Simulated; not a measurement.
# InO3Ho, a composed functional +U: a self-consistent calculation at fixed positions

Program: an electronic-structure code (development build), plane waves with its own PAW datasets. The cell is a known structure type with other elements put in, then strained and with its atoms displaced. It was generated, and needn't be a real material.

## Input

Lengths are in Å, energies in eV and positions fractional. Keys for the starting density, mixing and convergence are left out.

```yaml
crystal:
  lattice:
    - [3.028549, 3.080837, 0.001519]
    - [2.941073, -2.993464, 0.052018]
    - [-0.037576, 0.035402, -4.098532]
  atoms:
    - { symbol: In, position: [0.987906, 0.034789, 0.022344] }
    - { symbol: O, position: [0.49807, 0.042553, 0.399623] }
    - { symbol: O, position: [0.953933, 0.585381, 0.468988] }
    - { symbol: O, position: [0.537409, 0.556195, 0.997378] }
    - { symbol: Ho, position: [0.482378, 0.538853, 0.528273] }
kpoints:
  mp_grid: { grid: [4, 4, 5], shift: [0.0, 0.0, 0.5] }
magnetization:
  spin_polarized: false
scf:
  occupations: { method: fermi_dirac }
hamiltonian:
  pseudopotentials: { kind: paw }
  xc: { exchange: r2scan, correlation: pbe }
  hubbard:
    projectors: all-electron-ortho-atomic
    sites: [{ species: Ho, l: f, u_eff: 6.03 }]
basis:
  ecutwfc: 500
```

## Result

- Free energy: -18642.4534 eV per cell, -3728.4907 eV per atom (its zero depends on the PAW datasets)
- Energy extrapolated to zero smearing: -18642.4099 eV per cell
- Valence electrons: 52
- k-points at the start of the run: 42
- Spin: not polarised

Electrons near each atom are the smooth valence density's integral over a sphere (radii in Å: In 1.40, O 0.95, Ho 1.40). The spheres may overlap, only waves up to 11 Å⁻¹ are summed, and the values aren't ionic charges.

| Atom | Electrons |
|---|---|
| In 1 | 10.89 |
| O 2 | 5.64 |
| O 3 | 5.64 |
| O 4 | 5.72 |
| Ho 5 | 19.54 |

Eigenvalues of the Hubbard occupation matrices (for one spin):

- Ho 5 4f: 0.02 0.03 0.99 0.99 0.99 1.00 1.00

Long-wave Fourier components of the smooth valence density, as the integral over the cell of the density times exp(-iG·r), in electrons:

| h k l | d, Å | Re | Im |
|---|---|---|---|
| 1 0 0 | 4.319 | -12.3 | 1.61 |
| 0 1 0 | 4.195 | -11.1 | 5.07 |
| 0 0 1 | 4.098 | -10.8 | -2.52 |
| 1 -1 0 | 3.036 | 17.0 | 2.79 |
| 1 1 0 | 2.983 | 15.7 | -3.08 |
| 1 0 -1 | 2.974 | 14.9 | 3.50 |
| 1 0 1 | 2.971 | 15.9 | 0.24 |
| 0 1 -1 | 2.969 | 17.1 | 0.70 |
| 0 1 1 | 2.895 | 14.6 | -9.56 |
| 1 -1 1 | 2.460 | 3.00 | 5.79 |
| 1 1 -1 | 2.433 | 3.71 | -7.33 |
| 1 -1 -1 | 2.419 | 6.16 | -1.91 |
| 1 1 1 | 2.391 | 5.48 | 0.89 |
| 2 0 0 | 2.160 | 24.3 | 3.46 |

This state isn't known to be the ground state. Spin polarisation was switched off, and a magnetic state may lie much lower.
